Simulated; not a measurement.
# ReTl2As2S6, PBE: a self-consistent calculation at fixed positions

Program: an electronic-structure code (development build), plane waves with its own PAW datasets. The cell is disordered. It was generated, and needn't be a real material.

## Input

Lengths are in Å, energies in eV and positions fractional. Keys for the starting density, mixing and convergence are left out.

```yaml
crystal:
  lattice:
    - [6.612353, -0.794273, -0.76564]
    - [0.289809, 7.502738, 0.233784]
    - [0.003994, 0.335115, 5.510855]
  atoms:
    - { symbol: Re, position: [0.225034, 0.167994, 0.988343] }
    - { symbol: Tl, position: [0.49787, 0.820156, 0.666253] }
    - { symbol: Tl, position: [0.919686, 0.185045, 0.419559] }
    - { symbol: As, position: [0.244501, 0.508765, 0.408763] }
    - { symbol: As, position: [0.793535, 0.525733, 0.625703] }
    - { symbol: S, position: [0.643483, 0.732904, 0.198058] }
    - { symbol: S, position: [0.951928, 0.860206, 0.77991] }
    - { symbol: S, position: [0.046835, 0.834896, 0.277673] }
    - { symbol: S, position: [0.180525, 0.571984, 0.892328] }
    - { symbol: S, position: [0.516845, 0.222727, 0.598198] }
    - { symbol: S, position: [0.628062, 0.390376, 0.06134] }
kpoints:
  mp_grid: { grid: [3, 3, 4], shift: [0.5, 0.5, 0.5] }
magnetization:
  spin_polarized: false
scf:
  occupations: { method: fermi_dirac }
  lower_state_search: "off"
hamiltonian:
  pseudopotentials: { kind: paw }
  xc: pbe
basis:
  ecutwfc: 420
```

## Result

- Free energy: -48870.5409 eV per cell, -4442.7764 eV per atom (its zero depends on the PAW datasets)
- Energy extrapolated to zero smearing: -48870.3407 eV per cell
- Valence electrons: 107
- k-points at the start of the run: 18
- Spin: not polarised

Electrons near each atom are the smooth valence density's integral over a sphere (radii in Å: Re 1.40, Tl 1.40, As 1.40, S 1.32). The spheres may overlap, only waves up to 11 Å⁻¹ are summed, and the values aren't ionic charges.

| Atom | Electrons |
|---|---|
| Re 1 | 12.88 |
| Tl 2 | 11.20 |
| Tl 3 | 11.17 |
| As 4 | 13.49 |
| As 5 | 13.53 |
| S 6 | 4.98 |
| S 7 | 5.00 |
| S 8 | 4.95 |
| S 9 | 5.00 |
| S 10 | 4.98 |
| S 11 | 4.93 |

Long-wave Fourier components of the smooth valence density, as its integral over the cell times exp(-iG·r), in electrons:

| h k l | d, Å | Re | Im |
|---|---|---|---|
| 0 1 0 | 7.460 | -13.7 | -1.30 |
| 1 0 0 | 6.637 | 4.86 | -4.51 |
| 0 0 1 | 5.462 | -16.5 | 6.47 |
| 1 -1 0 | 5.151 | 7.40 | 4.75 |
| 1 1 0 | 4.787 | -4.54 | -9.04 |
| 0 1 1 | 4.591 | 4.82 | -4.33 |
| 1 0 -1 | 4.474 | 5.75 | -4.15 |
| 0 1 -1 | 4.243 | 19.4 | -4.95 |
| 1 -1 -1 | 4.052 | 2.88 | -8.84 |
| 1 0 1 | 4.000 | -9.84 | -18.3 |
| 0 2 0 | 3.730 | -0.59 | -7.66 |
| 1 1 -1 | 3.653 | -16.5 | 9.26 |
| 1 1 1 | 3.549 | 4.29 | -11.2 |
| 1 -1 1 | 3.502 | 24.0 | -18.5 |

This state isn't known to be the ground state.
